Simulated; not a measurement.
# Ca2In4P4, a composed functional: a self-consistent calculation at fixed positions

Program: an electronic-structure code (development build), plane waves with its own PAW datasets. The cell is strained, with displaced atoms. It was generated, and needn't be a real material.

## Input

Lengths are in Å, energies in eV and positions fractional. Keys for the starting density, mixing and convergence are left out.

```yaml
crystal:
  lattice:
    - [1.985871, 3.424585, -0.002717]
    - [-1.997644, 3.431383, 0.020961]
    - [-0.102482, 0.045591, 17.270897]
  atoms:
    - { symbol: Ca, position: [0.018314, 0.998956, 0.492634] }
    - { symbol: Ca, position: [0.027284, 0.927745, 0.00554] }
    - { symbol: In, position: [0.671255, 0.701055, 0.333228] }
    - { symbol: In, position: [0.308018, 0.354573, 0.831879] }
    - { symbol: In, position: [0.713016, 0.661693, 0.175637] }
    - { symbol: In, position: [0.348908, 0.240139, 0.667496] }
    - { symbol: P, position: [0.342671, 0.326707, 0.39269] }
    - { symbol: P, position: [0.731771, 0.638616, 0.895106] }
    - { symbol: P, position: [0.335451, 0.388435, 0.103939] }
    - { symbol: P, position: [0.662686, 0.725597, 0.606288] }
kpoints:
  mp_grid: { grid: [5, 5, 1], shift: [0.0, 0.5, 0.5] }
magnetization:
  spin_polarized: false
scf:
  occupations: { method: fermi_dirac }
  lower_state_search: "off"
hamiltonian:
  pseudopotentials: { kind: paw }
  xc:
    exchange: { pbe: { weight: 1.0, kappa: 1.172, mu: 0.2211 } }
    correlation: lda
basis:
  ecutwfc: 420
```

## Result

- Free energy: -29420.7054 eV per cell, -2942.0705 eV per atom (its zero depends on the PAW datasets)
- Energy extrapolated to zero smearing: -29420.7050 eV per cell
- Valence electrons: 92
- k-points at the start of the run: 13
- Spin: not polarised

Electrons near each atom are the smooth valence density's integral over a sphere (radii in Å: Ca 1.40, In 1.40, P 1.39). The spheres may overlap, only waves up to 11 Å⁻¹ are summed, and the values aren't ionic charges.

| Atom | Electrons |
|---|---|
| Ca 1 | 8.50 |
| Ca 2 | 8.57 |
| In 3 | 11.68 |
| In 4 | 11.65 |
| In 5 | 11.58 |
| In 6 | 11.79 |
| P 7 | 4.81 |
| P 8 | 4.79 |
| P 9 | 4.74 |
| P 10 | 4.98 |

Long-wave Fourier components of the smooth valence density, as the integral over the cell of the density times exp(-iG·r), in electrons:

| h k l | d, Å | Re | Im |
|---|---|---|---|
| 0 0 1 | 17.270 | -0.56 | -1.02 |
| 0 0 2 | 8.635 | -3.01 | 0.88 |
| 0 0 3 | 5.757 | 0.49 | -0.54 |
| 0 0 4 | 4.317 | -13.8 | 0.93 |
| 0 0 5 | 3.454 | 1.98 | -3.65 |
| 0 1 0 | 3.449 | -4.92 | 3.54 |
| 1 0 0 | 3.439 | -5.85 | -0.47 |
| 1 1 0 | 3.428 | -16.4 | 1.98 |
| 0 1 1 | 3.391 | 15.9 | 5.08 |
| 1 0 -1 | 3.378 | -18.1 | 0.92 |
| 0 1 -1 | 3.374 | -27.1 | 0.48 |
| 1 0 1 | 3.368 | 23.8 | -2.14 |
| 1 1 1 | 3.366 | -13.6 | 2.82 |
| 1 1 -1 | 3.359 | 17.9 | 5.39 |

This state isn't known to be the ground state.
